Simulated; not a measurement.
# Cr2F12Mg2, a composed functional: a self-consistent calculation at fixed positions

Program: an electronic-structure code (development build), plane waves with its own PAW datasets. The cell is a slab in vacuum. It was generated, and needn't be a real material.

## Input

Lengths are in Å, energies in eV and positions fractional. Keys for the starting density, mixing and convergence are left out.

```yaml
crystal:
  lattice:
    - [5.189796, 0.0, 0.0]
    - [-2.498044, 4.401539, 0.0]
    - [0.0, 0.0, 24.99815722]
  atoms:
    - { symbol: Cr, position: [0.852942, 0.213873, 0.43594958] }
    - { symbol: Cr, position: [0.438981, 0.532259, 0.60713841] }
    - { symbol: F, position: [0.092008, 0.249538, 0.39174016] }
    - { symbol: F, position: [0.765294, 0.603908, 0.56738411] }
    - { symbol: F, position: [0.68169, 0.414217, 0.3801492] }
    - { symbol: F, position: [0.412305, 0.797193, 0.56374435] }
    - { symbol: F, position: [0.599216, 0.977573, 0.39040618] }
    - { symbol: F, position: [0.195328, 0.199615, 0.56624653] }
    - { symbol: F, position: [0.470766, 0.112572, 0.47295853] }
    - { symbol: F, position: [0.166867, 0.490646, 0.65777033] }
    - { symbol: F, position: [0.829691, 0.914671, 0.47599974] }
    - { symbol: F, position: [0.491784, 0.272018, 0.64299447] }
    - { symbol: F, position: [0.105766, 0.58135, 0.48154569] }
    - { symbol: F, position: [0.75591, 0.895403, 0.65997494] }
    - { symbol: Mg, position: [0.48222, 0.559696, 0.34002506] }
    - { symbol: Mg, position: [0.158442, 0.909877, 0.51789657] }
kpoints:
  mp_grid: { grid: [4, 4, 1], shift: [0.5, 0.0, 0.0] }
magnetization:
  spin_polarized: false
scf:
  occupations: { method: gaussian, width: 0.0498 }
  lower_state_search: "off"
hamiltonian:
  pseudopotentials: { kind: paw }
  xc: { exchange: b88, correlation: lyp }
efield:
  axis: 3
  dipole_correction: true
basis:
  ecutwfc: 420
```

## Result

- Free energy: -20355.6059 eV per cell, -1272.2254 eV per atom (its zero depends on the PAW datasets)
- Energy extrapolated to zero smearing: -20355.5733 eV per cell
- Valence electrons: 132
- k-points at the start of the run: 8
- Spin: not polarised

Electrons near each atom are the smooth valence density's integral over a sphere (radii in Å: Cr 1.40, F 0.96, Mg 1.40). The spheres may overlap, only waves up to 11 Å⁻¹ are summed, and the values aren't ionic charges.

| Atom | Electrons |
|---|---|
| Cr 1 | 15.64 |
| Cr 2 | 15.07 |
| F 3 | 6.85 |
| F 4 | 6.69 |
| F 5 | 6.74 |
| F 6 | 6.73 |
| F 7 | 6.79 |
| F 8 | 6.76 |
| F 9 | 6.75 |
| F 10 | 6.56 |
| F 11 | 6.74 |
| F 12 | 6.63 |
| F 13 | 6.74 |
| F 14 | 6.49 |
| Mg 15 | 9.08 |
| Mg 16 | 10.54 |

Long-wave Fourier components of the smooth valence density, as its integral over the cell times exp(-iG·r), in electrons:

| h k l | d, Å | Re | Im |
|---|---|---|---|
| 0 0 1 | 24.998 | -106 | 5.05 |
| 0 0 2 | 12.499 | 47.5 | -5.01 |
| 0 0 3 | 8.333 | 6.49 | -0.52 |
| 0 0 4 | 6.250 | -27.6 | 6.60 |
| 0 0 5 | 5.000 | 16.8 | -7.65 |
| 1 0 0 | 4.513 | -13.5 | 1.27 |
| 1 0 1 | 4.442 | 17.2 | -2.98 |
| 1 0 -1 | 4.442 | -4.63 | 2.86 |
| 1 -1 0 | 4.428 | 9.86 | 15.9 |
| 0 1 0 | 4.402 | -6.64 | -6.52 |
| 1 -1 1 | 4.360 | -2.50 | -1.13 |
| 1 -1 -1 | 4.360 | -5.78 | -17.7 |
| 0 1 1 | 4.335 | -8.42 | 1.09 |
| 0 1 -1 | 4.335 | 8.78 | 8.99 |

This state isn't known to be the ground state.
